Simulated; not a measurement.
# AsMnF6, LDA with spin-orbit coupling: a self-consistent calculation at fixed positions

Program: an electronic-structure code (development build), plane waves with its own PAW datasets. The cell is a known structure type with other elements put in, at an estimated volume. It was generated, and needn't be a real material.

## Input

Lengths are in Å, energies in eV and positions fractional. Keys for the starting density, mixing and convergence are left out.

```yaml
crystal:
  lattice:
    - [2.562346, 4.438111, 0.0]
    - [-2.562346, 4.438111, 0.0]
    - [0.0, -2.95874, 4.613691]
  atoms:
    - { symbol: As, position: [0.5, 0.5, 0.5] }
    - { symbol: Mn, position: [0.0, 0.0, 0.0], spin: 4.5, spin_axis: [0.5, 0.86603, 0.0] }
    - { symbol: F, position: [0.2352, 0.8902, 0.7615] }
    - { symbol: F, position: [0.6361, 0.2352, 0.7615] }
    - { symbol: F, position: [0.8902, 0.6361, 0.7615] }
    - { symbol: F, position: [0.7648, 0.1098, 0.2385] }
    - { symbol: F, position: [0.3639, 0.7648, 0.2385] }
    - { symbol: F, position: [0.1098, 0.3639, 0.2385] }
kpoints:
  mp_grid: { grid: [4, 4, 4], shift: [0.0, 0.0, 0.5] }
magnetization:
  noncollinear: true
  spin_orbit: true
scf:
  occupations: { method: fermi_dirac }
hamiltonian:
  pseudopotentials: { kind: paw_fr }
  xc: lda
basis:
  ecutwfc: 420
```

## Result

- Free energy: -13377.6924 eV per cell, -1672.2115 eV per atom (its zero depends on the PAW datasets)
- Energy extrapolated to zero smearing: -13377.6500 eV per cell
- Valence electrons: 72
- k-points at the start of the run: 32
- Spin: spinor wavefunctions
- Total spin moment of the cell: about (2.0, 3.5, 0.0) μB

Electrons near each atom are the smooth valence density's integral over a sphere (radii in Å: As 1.40, Mn 1.40, F 0.96). The spheres may overlap, only waves up to 11 Å⁻¹ are summed, and the values aren't ionic charges. The spin moments are the program's own, under a smooth weight round each atom that overlaps its neighbours', so an atom can show some of a neighbour's spin and they needn't add up to the total.

| Atom | Electrons | Spin moment (x, y, z), μB |
|---|---|---|
| As 1 | 13.80 | 0.03, 0.05, 0.00 |
| Mn 2 | 15.49 | 1.69, 2.93, 0.00 |
| F 3 | 6.69 | 0.12, 0.21, 0.00 |
| F 4 | 6.69 | 0.12, 0.21, 0.00 |
| F 5 | 6.69 | 0.12, 0.21, 0.00 |
| F 6 | 6.69 | 0.12, 0.21, 0.00 |
| F 7 | 6.69 | 0.12, 0.21, 0.00 |
| F 8 | 6.69 | 0.12, 0.21, 0.00 |

Long-wave Fourier components of the smooth valence density, as its integral over the cell times exp(-iG·r), in electrons:

| h k l | d, Å | Re | Im |
|---|---|---|---|
| 0 0 1 | 4.614 | 3.05 | 0.00 |
| 0 1 0 | 4.226 | 2.91 | 0.00 |
| 1 0 0 | 4.226 | 2.91 | 0.00 |
| 1 1 -1 | 4.226 | 2.91 | 0.00 |
| 0 1 -1 | 3.736 | 27.1 | 0.00 |
| 1 0 -1 | 3.736 | 27.1 | 0.00 |
| 1 1 0 | 3.736 | 27.1 | 0.00 |
| 0 1 1 | 2.729 | 14.9 | 0.00 |
| 1 0 1 | 2.729 | 14.9 | 0.00 |
| 1 1 -2 | 2.729 | 14.9 | 0.00 |
| 1 -1 0 | 2.562 | 4.29 | 0.00 |
| 1 2 -1 | 2.562 | 4.29 | 0.00 |
| 2 1 -1 | 2.562 | 4.29 | 0.00 |
| 0 1 -2 | 2.349 | -1.03 | 0.00 |

This state isn't known to be the ground state.
